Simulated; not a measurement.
# Zn2N2O6, PBE: a self-consistent calculation at fixed positions

Program: an electronic-structure code (development build), plane waves with its own PAW datasets. The cell is a known structure type with other elements put in, at an estimated volume. It was generated, and needn't be a real material.

## Input

Lengths are in Å, energies in eV and positions fractional. Keys for the starting density, mixing and convergence are left out.

```yaml
crystal:
  lattice:
    - [4.665789, 0.0, 0.0]
    - [-2.332895, 4.040699, 0.0]
    - [-2.332895, 1.3469, 5.022312]
  atoms:
    - { symbol: Zn, position: [0.0, 0.0, 0.0] }
    - { symbol: Zn, position: [0.5, 0.5, 0.5] }
    - { symbol: "N", position: [0.25, 0.75, 0.75] }
    - { symbol: "N", position: [0.75, 0.25, 0.25] }
    - { symbol: O, position: [0.5264, 0.75, 0.75] }
    - { symbol: O, position: [0.25, 0.0264, 0.75] }
    - { symbol: O, position: [0.9736, 0.4736, 0.75] }
    - { symbol: O, position: [0.4736, 0.25, 0.25] }
    - { symbol: O, position: [0.75, 0.9736, 0.25] }
    - { symbol: O, position: [0.0264, 0.5264, 0.25] }
kpoints:
  mp_grid: { grid: [5, 5, 4], shift: [0.0, 0.0, 0.0] }
magnetization:
  spin_polarized: false
scf:
  occupations: { method: gaussian, width: 0.1617 }
  lower_state_search: "off"
hamiltonian:
  pseudopotentials: { kind: paw }
  xc: pbe
basis:
  ecutwfc: 420
```

## Result

- Free energy: -10799.3301 eV per cell, -1079.9330 eV per atom (its zero depends on the PAW datasets)
- Energy extrapolated to zero smearing: -10799.3015 eV per cell
- Valence electrons: 70
- k-points at the start of the run: 33
- Spin: not polarised

Electrons near each atom are the smooth valence density's integral over a sphere (radii in Å: Zn 1.40, N 1.02, O 0.95). The spheres may overlap, only waves up to 11 Å⁻¹ are summed, and the values aren't ionic charges.

| Atom | Electrons |
|---|---|
| Zn 1 | 11.42 |
| Zn 2 | 11.42 |
| N 3 | 6.46 |
| N 4 | 6.46 |
| O 5 | 5.98 |
| O 6 | 5.98 |
| O 7 | 5.98 |
| O 8 | 5.98 |
| O 9 | 5.98 |
| O 10 | 5.98 |

Long-wave Fourier components of the smooth valence density, as its integral over the cell times exp(-iG·r), in electrons:

| h k l | d, Å | Re | Im |
|---|---|---|---|
| 0 1 1 | 3.561 | 4.94 | 0.00 |
| 1 0 -1 | 3.561 | 4.94 | 0.00 |
| 1 -1 0 | 3.561 | 4.94 | 0.00 |
| 1 -1 -2 | 2.755 | 27.0 | 0.00 |
| 1 0 1 | 2.755 | 27.0 | 0.00 |
| 0 1 -1 | 2.755 | 27.0 | 0.00 |
| 0 0 2 | 2.511 | -12.7 | 0.00 |
| 1 -2 -1 | 2.333 | 9.96 | 0.00 |
| 2 -1 -1 | 2.333 | 9.96 | 0.00 |
| 1 1 0 | 2.333 | 9.96 | 0.00 |
| 1 1 1 | 2.116 | 14.9 | 0.00 |
| 1 -2 -2 | 2.116 | -14.9 | 0.00 |
| 2 -1 0 | 2.116 | -14.9 | 0.00 |
| 2 -1 -2 | 2.116 | 14.9 | 0.00 |

This state isn't known to be the ground state.
